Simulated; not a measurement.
# CdNi3N, r2SCAN0: a self-consistent calculation at fixed positions

Program: an electronic-structure code (development build), plane waves with its own PAW datasets. The cell is a known structure type with other elements put in, at an estimated volume. It was generated, and needn't be a real material.

## Input

Lengths are in Å, energies in eV and positions fractional. Keys for the starting density, mixing and convergence are left out.

```yaml
crystal:
  lattice:
    - [3.822533, 0.0, 0.0]
    - [0.0, 3.822533, 0.0]
    - [0.0, 0.0, 3.822533]
  atoms:
    - { symbol: Cd, position: [0.0, 0.0, 0.0] }
    - { symbol: Ni, position: [0.0, 0.5, 0.5], spin: 2.0 }
    - { symbol: Ni, position: [0.5, 0.0, 0.5], spin: 2.0 }
    - { symbol: Ni, position: [0.5, 0.5, 0.0], spin: 2.0 }
    - { symbol: "N", position: [0.5, 0.5, 0.5] }
kpoints:
  mp_grid: { grid: [5, 5, 5], shift: [0, 0, 0] }
magnetization:
  spin_polarized: true
scf:
  occupations: { method: cold, width: 0.0148 }
hamiltonian:
  pseudopotentials: { kind: paw }
  xc: r2scan0
basis:
  ecutwfc: 500
```

## Result

- Free energy: -26180.0879 eV per cell, -5236.0176 eV per atom (its zero depends on the PAW datasets)
- Energy extrapolated to zero smearing: -26180.0877 eV per cell
- Valence electrons: 79
- k-points at the start of the run: 10
- Spin: collinear
- Total spin moment of the cell: about 1.3 μB

Electrons near each atom are the smooth valence density's integral over a sphere (radii in Å: Cd 1.40, Ni 1.38, N 1.02). The spheres may overlap, only waves up to 11 Å⁻¹ are summed, and the values aren't ionic charges. The spin moments are the program's own, from other spheres that don't overlap.

| Atom | Electrons | Spin moment, μB |
|---|---|---|
| Cd 1 | 19.09 | -0.04 |
| Ni 2 | 18.23 | 0.56 |
| Ni 3 | 18.23 | 0.56 |
| Ni 4 | 18.23 | 0.56 |
| N 5 | 5.18 | -0.28 |

Long-wave Fourier components of the smooth valence density, as its integral over the cell times exp(-iG·r), in electrons:

| h k l | d, Å | Re | Im |
|---|---|---|---|
| 0 0 1 | 3.822 | -3.50 | 0.00 |
| 0 1 0 | 3.822 | -3.50 | 0.00 |
| 1 0 0 | 3.822 | -3.50 | 0.00 |
| 0 1 1 | 2.703 | 2.55 | 0.00 |
| 0 1 -1 | 2.703 | 2.55 | 0.00 |
| 1 0 1 | 2.703 | 2.55 | 0.00 |
| 1 0 -1 | 2.703 | 2.55 | 0.00 |
| 1 1 0 | 2.703 | 2.55 | 0.00 |
| 1 -1 0 | 2.703 | 2.55 | 0.00 |
| 1 1 1 | 2.207 | 42.0 | 0.00 |
| 1 1 -1 | 2.207 | 42.0 | 0.00 |
| 1 -1 1 | 2.207 | 42.0 | 0.00 |
| 1 -1 -1 | 2.207 | 42.0 | 0.00 |
| 0 0 2 | 1.911 | 41.1 | 0.00 |

This state isn't known to be the ground state.
